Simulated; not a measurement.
# Eu2Ge2Cd2Se8, r2SCAN +U: a self-consistent calculation at fixed positions

Program: an electronic-structure code (development build), plane waves with its own PAW datasets. The cell is a crystal's, with a point defect. It was generated, and needn't be a real material. It carries a charge of +2 e.

## Input

Lengths are in Å, energies in eV and positions fractional. Keys for the starting density, mixing and convergence are left out.

```yaml
crystal:
  lattice:
    - [-10.357054, -0.126051, -0.307415]
    - [0.033112, -5.117711, 3.291506]
    - [0.157698, 5.170274, 3.375204]
  atoms:
    - { symbol: Eu, position: [0.504018, 0.643215, 0.65604] }
    - { symbol: Eu, position: [0.002224, 0.616313, 0.594434] }
    - { symbol: Ge, position: [0.253618, 0.897786, 0.355823] }
    - { symbol: Cd, position: [0.771279, 0.406964, 0.944236] }
    - { symbol: Se, position: [0.266724, 0.382043, 0.494833] }
    - { symbol: Se, position: [0.765302, 0.511977, 0.32902] }
    - { symbol: Se, position: [0.43017, 0.698532, 0.167755] }
    - { symbol: Se, position: [0.546969, 0.163808, 0.664969] }
    - { symbol: Se, position: [0.079251, 0.711696, 0.158477] }
    - { symbol: Se, position: [0.935218, 0.148755, 0.754528] }
    - { symbol: Se, position: [0.735971, 0.765096, 0.905773] }
    - { symbol: Se, position: [0.22845, 0.931969, 0.680168] }
    - { symbol: Ge, position: [0.244975, 0.375687, 0.053537] }
    - { symbol: Cd, position: [0.773748, 0.018874, 0.419926] }
kpoints:
  mp_grid: { grid: [2, 3, 3], shift: [0.5, 0.0, 0.5] }
magnetization:
  spin_polarized: false
scf:
  occupations: { method: cold, width: 0.111 }
hamiltonian:
  pseudopotentials: { kind: paw }
  xc: r2scan
  hubbard: { projectors: atomic, sites: [{ species: Eu, l: f, u_eff: 4.07 }] }
total_charge: 2
basis:
  ecutwfc: 500
```

## Result

- Free energy: -86537.2391 eV per cell, -6181.2314 eV per atom (its zero depends on the PAW datasets)
- Energy extrapolated to zero smearing: -86537.2305 eV per cell
- Valence electrons: 228
- k-points at the start of the run: 9
- Spin: not polarised

Electrons near each atom are the smooth valence density's integral over a sphere (radii in Å: Eu 1.40, Ge 1.40, Cd 1.40, Se 1.40). The spheres may overlap, only waves up to 11 Å⁻¹ are summed, and the values aren't ionic charges.

| Atom | Electrons |
|---|---|
| Eu 1 | 14.48 |
| Eu 2 | 14.44 |
| Ge 3 | 13.83 |
| Cd 4 | 19.25 |
| Se 5 | 14.98 |
| Se 6 | 15.27 |
| Se 7 | 15.04 |
| Se 8 | 14.92 |
| Se 9 | 15.21 |
| Se 10 | 15.16 |
| Se 11 | 15.12 |
| Se 12 | 15.49 |
| Ge 13 | 12.57 |
| Cd 14 | 18.62 |

Eigenvalues of the Hubbard occupation matrices (for one spin):

- Eu 1 4f: 0.01 0.01 0.02 0.06 1.00 1.00 1.00
- Eu 2 4f: 0.01 0.01 0.02 0.04 1.00 1.00 1.00

Long-wave Fourier components of the smooth valence density, as the integral over the cell of the density times exp(-iG·r), in electrons:

| h k l | d, Å | Re | Im |
|---|---|---|---|
| 1 0 0 | 10.342 | 5.06 | 8.28 |
| 0 0 1 | 5.627 | -21.3 | 13.1 |
| 0 1 0 | 5.551 | -17.2 | 21.8 |
| 2 0 0 | 5.171 | -46.9 | 9.08 |
| 0 1 -1 | 5.142 | -47.5 | -10.7 |
| 1 0 -1 | 5.077 | 17.7 | 15.3 |
| 1 -1 0 | 4.965 | -9.69 | -2.71 |
| 1 1 0 | 4.820 | 12.9 | -6.07 |
| 1 0 1 | 4.819 | -10.8 | 11.0 |
| 1 1 -1 | 4.649 | -10.9 | -18.5 |
| 1 -1 1 | 4.562 | 7.72 | 7.69 |
| 2 0 -1 | 3.931 | -9.53 | -30.4 |
| 2 -1 0 | 3.853 | -13.5 | -19.6 |
| 2 1 0 | 3.718 | 7.01 | 11.8 |

This state isn't known to be the ground state. Spin polarisation was switched off, and a magnetic state may lie much lower.
